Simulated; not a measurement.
# Ag2P2O8, a composed functional: a self-consistent calculation at fixed positions

Program: an electronic-structure code (development build), plane waves with its own PAW datasets. The cell is a known structure type with other elements put in, then strained and with its atoms displaced. It was generated, and needn't be a real material.

## Input

Lengths are in Å, energies in eV and positions fractional. Keys for the starting density, mixing and convergence are left out.

```yaml
crystal:
  lattice:
    - [4.871222, -0.068532, -0.155917]
    - [-0.099147, 6.727792, -0.218506]
    - [-0.665497, -0.137635, 4.245437]
  atoms:
    - { symbol: Ag, position: [0.145811, 0.003204, 0.175607] }
    - { symbol: Ag, position: [0.861293, 0.497918, 0.830353] }
    - { symbol: P, position: [0.310396, 0.497634, 0.325949] }
    - { symbol: P, position: [0.686907, 0.00148, 0.677099] }
    - { symbol: O, position: [0.224491, 0.33604, 0.126334] }
    - { symbol: O, position: [0.784616, 0.832274, 0.875508] }
    - { symbol: O, position: [0.107176, 0.672313, 0.258037] }
    - { symbol: O, position: [0.893467, 0.168971, 0.74488] }
    - { symbol: O, position: [0.604424, 0.559619, 0.276265] }
    - { symbol: O, position: [0.402468, 0.062385, 0.723564] }
    - { symbol: O, position: [0.301488, 0.433856, 0.641455] }
    - { symbol: O, position: [0.701497, 0.939087, 0.35915] }
kpoints:
  mp_grid: { grid: [4, 3, 4], shift: [0.5, 0.0, 0.5] }
magnetization:
  spin_polarized: false
scf:
  occupations: { method: fermi_dirac }
  lower_state_search: "off"
hamiltonian:
  pseudopotentials: { kind: paw }
  xc: { exchange: b88, correlation: lyp }
basis:
  ecutwfc: 420
```

## Result

- Free energy: -21273.7591 eV per cell, -1772.8133 eV per atom (its zero depends on the PAW datasets)
- Energy extrapolated to zero smearing: -21273.5453 eV per cell
- Valence electrons: 96
- k-points at the start of the run: 24
- Spin: not polarised

Electrons near each atom are the smooth valence density's integral over a sphere (radii in Å: Ag 1.40, P 1.39, O 0.95). The spheres may overlap, only waves up to 11 Å⁻¹ are summed, and the values aren't ionic charges.

| Atom | Electrons |
|---|---|
| Ag 1 | 17.81 |
| Ag 2 | 17.82 |
| P 3 | 11.29 |
| P 4 | 11.29 |
| O 5 | 6.08 |
| O 6 | 5.87 |
| O 7 | 5.79 |
| O 8 | 5.91 |
| O 9 | 5.77 |
| O 10 | 5.83 |
| O 11 | 5.89 |
| O 12 | 5.93 |

Long-wave Fourier components of the smooth valence density, as its integral over the cell times exp(-iG·r), in electrons:

| h k l | d, Å | Re | Im |
|---|---|---|---|
| 0 1 0 | 6.714 | 0.02 | -0.81 |
| 1 0 0 | 4.785 | 15.9 | -0.36 |
| 0 0 1 | 4.215 | 10.3 | -0.26 |
| 1 -1 0 | 3.973 | 8.93 | -7.08 |
| 1 1 0 | 3.825 | -9.55 | -6.62 |
| 0 1 -1 | 3.684 | -9.76 | 10.7 |
| 1 0 -1 | 3.507 | 35.3 | -0.08 |
| 0 1 1 | 3.465 | 8.48 | -10.7 |
| 0 2 0 | 3.357 | 34.5 | 0.41 |
| 1 1 -1 | 3.144 | -4.66 | 3.72 |
| 1 -1 -1 | 3.074 | 4.89 | 4.44 |
| 1 0 1 | 2.904 | -7.92 | 0.35 |
| 1 -2 0 | 2.801 | 2.78 | 1.48 |
| 1 -1 1 | 2.737 | 0.69 | -25.3 |

This state isn't known to be the ground state.
